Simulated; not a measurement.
# NBa2Hg, PBE: a self-consistent calculation at fixed positions

Program: an electronic-structure code (development build), plane waves with its own PAW datasets. The cell is a known structure type with other elements put in, at an estimated volume. It was generated, and needn't be a real material.

## Input

Lengths are in Å, energies in eV and positions fractional. Keys for the starting density, mixing and convergence are left out.

```yaml
crystal:
  lattice:
    - [4.283191, 0.0, 0.0]
    - [-2.141596, 3.709354, 0.0]
    - [0.0, -2.472899, 7.267382]
  atoms:
    - { symbol: "N", position: [0.5, 0.0, 0.5] }
    - { symbol: Ba, position: [0.24004, 0.48008, 0.72012] }
    - { symbol: Ba, position: [0.75996, 0.51992, 0.27988] }
    - { symbol: Hg, position: [0.0, 0.0, 0.0] }
kpoints:
  mp_grid: { grid: [5, 5, 3], shift: [0.0, 0.5, 0.0] }
magnetization:
  spin_polarized: false
scf:
  occupations: { method: fermi_dirac, width: 0.0106 }
  lower_state_search: "off"
hamiltonian:
  pseudopotentials: { kind: paw }
  xc: pbe
basis:
  ecutwfc: 420
```

## Result

- Free energy: -26097.0913 eV per cell, -6524.2728 eV per atom (its zero depends on the PAW datasets)
- Energy extrapolated to zero smearing: -26097.0905 eV per cell
- Valence electrons: 45
- k-points at the start of the run: 24
- Spin: not polarised

Electrons near each atom are the smooth valence density's integral over a sphere (radii in Å: N 1.02, Ba 1.40, Hg 1.40). The spheres may overlap, only waves up to 11 Å⁻¹ are summed, and the values aren't ionic charges.

| Atom | Electrons |
|---|---|
| N 1 | 4.49 |
| Ba 2 | 7.41 |
| Ba 3 | 7.41 |
| Hg 4 | 18.68 |

Long-wave Fourier components of the smooth valence density, as its integral over the cell times exp(-iG·r), in electrons:

| h k l | d, Å | Re | Im |
|---|---|---|---|
| 0 0 1 | 7.267 | 10.4 | 0.00 |
| 0 1 -1 | 3.657 | 10.8 | 0.00 |
| 1 0 0 | 3.657 | 10.8 | 0.00 |
| 1 -1 0 | 3.657 | 10.8 | 0.00 |
| 0 0 2 | 3.634 | 9.89 | 0.00 |
| 0 1 0 | 3.512 | 9.19 | 0.00 |
| 1 -1 1 | 3.512 | 9.17 | 0.00 |
| 1 0 -1 | 3.512 | 9.17 | 0.00 |
| 0 1 -2 | 3.067 | 23.3 | 0.00 |
| 1 0 1 | 3.067 | 23.2 | 0.00 |
| 1 -1 -1 | 3.067 | 23.2 | 0.00 |
| 0 1 1 | 2.825 | 10.5 | 0.00 |
| 1 0 -2 | 2.825 | 10.5 | 0.00 |
| 1 -1 2 | 2.825 | 10.5 | 0.00 |

This state isn't known to be the ground state.
